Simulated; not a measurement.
# YTe, a composed functional: a self-consistent calculation at fixed positions

Program: an electronic-structure code (development build), plane waves with its own PAW datasets. The cell is strained, with displaced atoms. It was generated, and needn't be a real material.

## Input

Lengths are in Å, energies in eV and positions fractional. Keys for the starting density, mixing and convergence are left out.

```yaml
crystal:
  lattice:
    - [0.07558, 3.151311, 3.089458]
    - [3.030822, 0.06004, 3.104997]
    - [2.980237, 3.116266, 0.110625]
  atoms:
    - { symbol: "Y", position: [0.015988, 0.957056, 0.057835] }
    - { symbol: Te, position: [0.474628, 0.49131, 0.544214] }
kpoints:
  mp_grid: { grid: [5, 5, 5], shift: [0.0, 0.5, 0.0] }
magnetization:
  spin_polarized: false
scf:
  occupations: { method: gaussian, width: 0.0478 }
  lower_state_search: "off"
hamiltonian:
  pseudopotentials: { kind: paw }
  xc: { exchange: b88, correlation: lyp }
basis:
  ecutwfc: 420
```

## Result

- Free energy: -10860.7586 eV per cell, -5430.3793 eV per atom (its zero depends on the PAW datasets)
- Energy extrapolated to zero smearing: -10860.7571 eV per cell
- Valence electrons: 27
- k-points at the start of the run: 63
- Spin: not polarised

Electrons near each atom are the smooth valence density's integral over a sphere (radii in Å: Y 1.40, Te 1.40). The spheres may overlap, only waves up to 11 Å⁻¹ are summed, and the values aren't ionic charges.

| Atom | Electrons |
|---|---|
| Y 1 | 8.96 |
| Te 2 | 14.39 |

Long-wave Fourier components of the smooth valence density, as its integral over the cell times exp(-iG·r), in electrons:

| h k l | d, Å | Re | Im |
|---|---|---|---|
| 1 1 1 | 3.601 | -4.69 | -0.54 |
| 0 1 0 | 3.510 | -4.73 | 1.09 |
| 1 0 0 | 3.480 | -4.41 | -2.33 |
| 0 0 1 | 3.430 | -4.49 | 0.73 |
| 1 0 1 | 3.103 | 14.5 | -3.61 |
| 1 1 0 | 3.039 | 14.6 | 2.92 |
| 0 1 1 | 2.966 | 14.2 | -2.54 |
| 2 1 1 | 2.205 | 10.0 | -0.34 |
| 1 2 1 | 2.168 | 9.93 | 0.19 |
| 1 1 2 | 2.152 | 8.96 | -3.92 |
| 0 1 -1 | 2.138 | 8.79 | 4.05 |
| 1 -1 0 | 2.136 | 9.49 | -0.48 |
| 1 0 -1 | 2.079 | 8.65 | 3.46 |
| 2 1 2 | 1.887 | -3.34 | -0.54 |

This state isn't known to be the ground state.
